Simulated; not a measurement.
# Be2O2, a composed functional: a self-consistent calculation at fixed positions

Program: an electronic-structure code (development build), plane waves with its own PAW datasets. The cell is a known structure type with other elements put in, at an estimated volume, with no exact symmetry. It was generated, and needn't be a real material.

## Input

Lengths are in Å, energies in eV and positions fractional. Keys for the starting density, mixing and convergence are left out.

```yaml
crystal:
  lattice:
    - [2.79876202, -0.00235747, -0.00196793]
    - [-1.40142331, 2.42176656, 0.00301007]
    - [-0.00319422, 0.00379825, 4.53926502]
  atoms:
    - { symbol: Be, position: [0.353305, 0.677897, 0.012948] }
    - { symbol: Be, position: [0.683492, 0.357271, 0.499139] }
    - { symbol: O, position: [0.330759, 0.660086, 0.374428] }
    - { symbol: O, position: [0.656601, 0.328004, 0.879054] }
kpoints:
  mp_grid: { grid: [7, 7, 4], shift: [0.5, 0.5, 0.5] }
magnetization:
  spin_polarized: false
scf:
  occupations: { method: fermi_dirac }
  lower_state_search: "off"
hamiltonian:
  pseudopotentials: { kind: paw }
  xc: { exchange: { rpw86: 0.49, rpbe: 0.51 }, correlation: pbesol }
basis:
  ecutwfc: 420
```

## Result

- Free energy: -1340.2604 eV per cell, -335.0651 eV per atom (its zero depends on the PAW datasets)
- Energy extrapolated to zero smearing: -1340.2604 eV per cell
- Valence electrons: 16
- k-points at the start of the run: 98
- Spin: not polarised

Electrons near each atom are the smooth valence density's integral over a sphere (radii in Å: Be 1.31, O 0.95). The spheres may overlap, only waves up to 11 Å⁻¹ are summed, and the values aren't ionic charges.

| Atom | Electrons |
|---|---|
| Be 1 | 3.76 |
| Be 2 | 3.60 |
| O 3 | 5.89 |
| O 4 | 5.86 |

Long-wave Fourier components of the smooth valence density, as the integral over the cell of the density times exp(-iG·r), in electrons:

| h k l | d, Å | Re | Im |
|---|---|---|---|
| 0 0 1 | 4.539 | 0.13 | -0.19 |
| 1 -1 0 | 2.425 | -3.94 | 0.01 |
| 1 0 0 | 2.421 | -4.30 | -0.15 |
| 0 1 0 | 2.421 | -4.18 | -0.11 |
| 0 0 2 | 2.270 | 0.54 | 7.22 |
| 1 -1 -1 | 2.141 | -4.19 | -4.04 |
| 0 1 1 | 2.137 | 4.24 | -3.71 |
| 1 -1 1 | 2.137 | 4.14 | -3.92 |
| 1 0 -1 | 2.137 | 3.80 | 3.97 |
| 1 0 1 | 2.136 | -4.27 | 3.74 |
| 0 1 -1 | 2.134 | -3.92 | -4.11 |
| 1 -1 -2 | 1.659 | -0.04 | 1.99 |
| 0 1 2 | 1.657 | 0.02 | -2.36 |
| 1 0 -2 | 1.656 | -0.16 | 2.42 |

This state isn't known to be the ground state.
